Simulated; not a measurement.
# SePb, PBE: a self-consistent calculation at fixed positions

Program: an electronic-structure code (development build), plane waves with its own PAW datasets. The cell is a known structure type with other elements put in, at an estimated volume. It was generated, and needn't be a real material.

## Input

Lengths are in Å, energies in eV and positions fractional. Keys for the starting density, mixing and convergence are left out.

```yaml
crystal:
  lattice:
    - [0.0, 2.920097, 2.920097]
    - [2.920097, 0.0, 2.920097]
    - [2.920097, 2.920097, 0.0]
  atoms:
    - { symbol: Se, position: [0.5, 0.5, 0.5] }
    - { symbol: Pb, position: [0.0, 0.0, 0.0] }
kpoints:
  mp_grid: { grid: [5, 5, 5], shift: [0.0, 0.0, 0.0] }
magnetization:
  spin_polarized: false
scf:
  occupations: { method: fermi_dirac }
  lower_state_search: "off"
hamiltonian:
  pseudopotentials: { kind: paw }
  xc: pbe
basis:
  ecutwfc: 420
```

## Result

- Free energy: -17376.2873 eV per cell, -8688.1437 eV per atom (its zero depends on the PAW datasets)
- Energy extrapolated to zero smearing: -17376.2868 eV per cell
- Valence electrons: 30
- k-points at the start of the run: 10
- Spin: not polarised

Electrons near each atom are the smooth valence density's integral over a sphere (radii in Å: Se 1.40, Pb 1.40). The spheres may overlap, only waves up to 11 Å⁻¹ are summed, and the values aren't ionic charges.

| Atom | Electrons |
|---|---|
| Se 1 | 15.11 |
| Pb 2 | 12.02 |

Long-wave Fourier components of the smooth valence density, as its integral over the cell times exp(-iG·r), in electrons:

| h k l | d, Å | Re | Im |
|---|---|---|---|
| 0 0 1 | 3.372 | -3.38 | 0.00 |
| 0 1 0 | 3.372 | -3.38 | 0.00 |
| 1 0 0 | 3.372 | -3.38 | 0.00 |
| 1 1 1 | 3.372 | -3.38 | 0.00 |
| 0 1 1 | 2.920 | 18.0 | 0.00 |
| 1 0 1 | 2.920 | 18.0 | 0.00 |
| 1 1 0 | 2.920 | 18.0 | 0.00 |
| 0 1 -1 | 2.065 | 12.5 | 0.00 |
| 1 0 -1 | 2.065 | 12.5 | 0.00 |
| 1 1 2 | 2.065 | 12.5 | 0.00 |
| 1 2 1 | 2.065 | 12.5 | 0.00 |
| 1 -1 0 | 2.065 | 12.5 | 0.00 |
| 2 1 1 | 2.065 | 12.5 | 0.00 |
| 0 1 2 | 1.761 | -3.43 | 0.00 |

This state isn't known to be the ground state.
